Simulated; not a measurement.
# Yb2Si2O7, PBEsol: a self-consistent calculation at fixed positions

Program: an electronic-structure code (development build), plane waves with its own PAW datasets. The cell is a slab in vacuum. It was generated, and needn't be a real material.

## Input

Lengths are in Å, energies in eV and positions fractional. Keys for the starting density, mixing and convergence are left out.

```yaml
crystal:
  lattice:
    - [4.829972, 0.0, 0.0]
    - [0.478709, -5.464442, 0.0]
    - [0.0, 0.0, 21.96420492]
  atoms:
    - { symbol: Yb, position: [0.00759, 0.665111, 0.38699329], spin: 1.0 }
    - { symbol: Yb, position: [0.10963, 0.16722, 0.48128494], spin: 1.0 }
    - { symbol: Si, position: [0.799189, 0.927485, 0.61300671] }
    - { symbol: Si, position: [0.543919, 0.599616, 0.49821813] }
    - { symbol: O, position: [0.678575, 0.759737, 0.56160644] }
    - { symbol: O, position: [0.30796, 0.328805, 0.41205875] }
    - { symbol: O, position: [0.783243, 0.509367, 0.46725118] }
    - { symbol: O, position: [0.826174, 0.040174, 0.41324931] }
    - { symbol: O, position: [0.376552, 0.403357, 0.53666677] }
    - { symbol: O, position: [0.321241, 0.79724, 0.46987664] }
    - { symbol: O, position: [0.950329, 0.100286, 0.58137689] }
kpoints:
  mp_grid: { grid: [4, 4, 1], shift: [0.5, 0.0, 0.0] }
magnetization:
  spin_polarized: true
scf:
  occupations: { method: fermi_dirac }
hamiltonian:
  pseudopotentials: { kind: paw }
  xc: pbesol
efield:
  axis: 3
  dipole_correction: true
  amplitude: -0.117
basis:
  ecutwfc: 420
```

## Result

- Free energy: -32522.8233 eV per cell, -2956.6203 eV per atom (its zero depends on the PAW datasets)
- Energy extrapolated to zero smearing: -32522.6497 eV per cell
- Valence electrons: 98
- k-points at the start of the run: 8
- Spin: collinear
- Total spin moment of the cell: about 1.9 μB

Electrons near each atom are the smooth valence density's integral over a sphere (radii in Å: Yb 1.40, Si 1.40, O 0.95). The spheres may overlap, only waves up to 11 Å⁻¹ are summed, and the values aren't ionic charges. The spin moments are the program's own, from other spheres that don't overlap.

| Atom | Electrons | Spin moment, μB |
|---|---|---|
| Yb 1 | 22.02 | 0.48 |
| Yb 2 | 22.22 | 0.86 |
| Si 3 | 6.04 | -0.05 |
| Si 4 | 8.10 | 0.00 |
| O 5 | 5.83 | -0.06 |
| O 6 | 5.51 | 0.47 |
| O 7 | 6.01 | 0.01 |
| O 8 | 5.47 | 0.52 |
| O 9 | 5.69 | 0.24 |
| O 10 | 5.82 | 0.06 |
| O 11 | 5.88 | -0.07 |

Long-wave Fourier components of the smooth valence density, as its integral over the cell times exp(-iG·r), in electrons:

| h k l | d, Å | Re | Im |
|---|---|---|---|
| 0 0 1 | 21.964 | -87.1 | -17.7 |
| 0 0 2 | 10.982 | 59.2 | 28.0 |
| 0 0 3 | 7.321 | -26.3 | -27.2 |
| 0 0 4 | 5.491 | 0.84 | 17.1 |
| 0 1 0 | 5.464 | -0.90 | 0.51 |
| 0 1 1 | 5.303 | 6.42 | 10.4 |
| 0 1 -1 | 5.303 | -6.80 | -4.71 |
| 0 1 2 | 4.892 | -6.04 | -21.8 |
| 0 1 -2 | 4.892 | 11.7 | -0.13 |
| 1 0 0 | 4.811 | 32.2 | -8.11 |
| 1 0 1 | 4.700 | -31.8 | -4.81 |
| 1 0 -1 | 4.700 | -21.4 | 22.2 |
| 1 0 2 | 4.407 | 21.2 | 10.9 |
| 1 0 -2 | 4.407 | 3.86 | -31.2 |

This state isn't known to be the ground state.
